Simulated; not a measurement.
# HfF6Cs2Te, r2SCAN: a self-consistent calculation at fixed positions

Program: an electronic-structure code (development build), plane waves with its own PAW datasets. The cell is a crystal's, with a point defect. It was generated, and needn't be a real material.

## Input

Lengths are in Å, energies in eV and positions fractional. Keys for the starting density, mixing and convergence are left out.

```yaml
crystal:
  lattice:
    - [3.329005, 5.675077, -0.014314]
    - [-3.316462, 5.667836, -0.188459]
    - [0.13611, -0.091502, 5.146431]
  atoms:
    - { symbol: Hf, position: [0.028067, 0.966077, 0.014672] }
    - { symbol: F, position: [0.160834, 0.671138, 0.202626] }
    - { symbol: F, position: [0.143841, 0.170722, 0.16035] }
    - { symbol: F, position: [0.695605, 0.172649, 0.187694] }
    - { symbol: F, position: [0.842838, 0.320162, 0.852674] }
    - { symbol: F, position: [0.334458, 0.806439, 0.797572] }
    - { symbol: F, position: [0.834964, 0.857289, 0.826076] }
    - { symbol: Cs, position: [0.322155, 0.384744, 0.67886] }
    - { symbol: Cs, position: [0.647928, 0.662508, 0.361375] }
    - { symbol: Te, position: [0.004309, 0.030944, 0.481141] }
kpoints:
  mp_grid: { grid: [3, 3, 4], shift: [0.0, 0.5, 0.5] }
magnetization:
  spin_polarized: false
scf:
  occupations: { method: fermi_dirac }
  lower_state_search: "off"
hamiltonian:
  pseudopotentials: { kind: paw }
  xc: r2scan
total_charge: -1
basis:
  ecutwfc: 500
```

## Result

- Free energy: -38956.6058 eV per cell, -3895.6606 eV per atom (its zero depends on the PAW datasets)
- Energy extrapolated to zero smearing: -38956.5202 eV per cell
- Valence electrons: 103
- k-points at the start of the run: 18
- Spin: not polarised

Electrons near each atom are the smooth valence density's integral over a sphere (radii in Å: Hf 1.40, F 0.96, Cs 1.40, Te 1.40). The spheres may overlap, only waves up to 11 Å⁻¹ are summed, and the values aren't ionic charges.

| Atom | Electrons |
|---|---|
| Hf 1 | 24.87 |
| F 2 | 6.81 |
| F 3 | 6.83 |
| F 4 | 6.78 |
| F 5 | 6.75 |
| F 6 | 6.79 |
| F 7 | 6.80 |
| Cs 8 | 6.73 |
| Cs 9 | 6.72 |
| Te 10 | 14.62 |

Long-wave Fourier components of the smooth valence density, as its integral over the cell times exp(-iG·r), in electrons:

| h k l | d, Å | Re | Im |
|---|---|---|---|
| 1 0 0 | 5.738 | 38.5 | -3.93 |
| 0 1 0 | 5.720 | 34.2 | 2.81 |
| 1 1 0 | 5.669 | 42.2 | -2.05 |
| 0 0 1 | 5.139 | 19.3 | -3.26 |
| 0 1 -1 | 3.949 | 17.7 | 5.83 |
| 1 0 1 | 3.881 | 13.9 | -6.37 |
| 1 1 -1 | 3.877 | 12.6 | 5.73 |
| 1 0 -1 | 3.777 | 16.8 | 3.15 |
| 1 1 1 | 3.741 | 14.4 | -0.93 |
| 0 1 1 | 3.707 | 9.15 | -0.94 |
| 1 -1 0 | 3.319 | 22.7 | 0.42 |
| 2 1 0 | 3.289 | 24.1 | -3.89 |
| 1 2 0 | 3.279 | 21.8 | 0.30 |
| 2 0 0 | 2.869 | 7.33 | -5.96 |

This state isn't known to be the ground state.
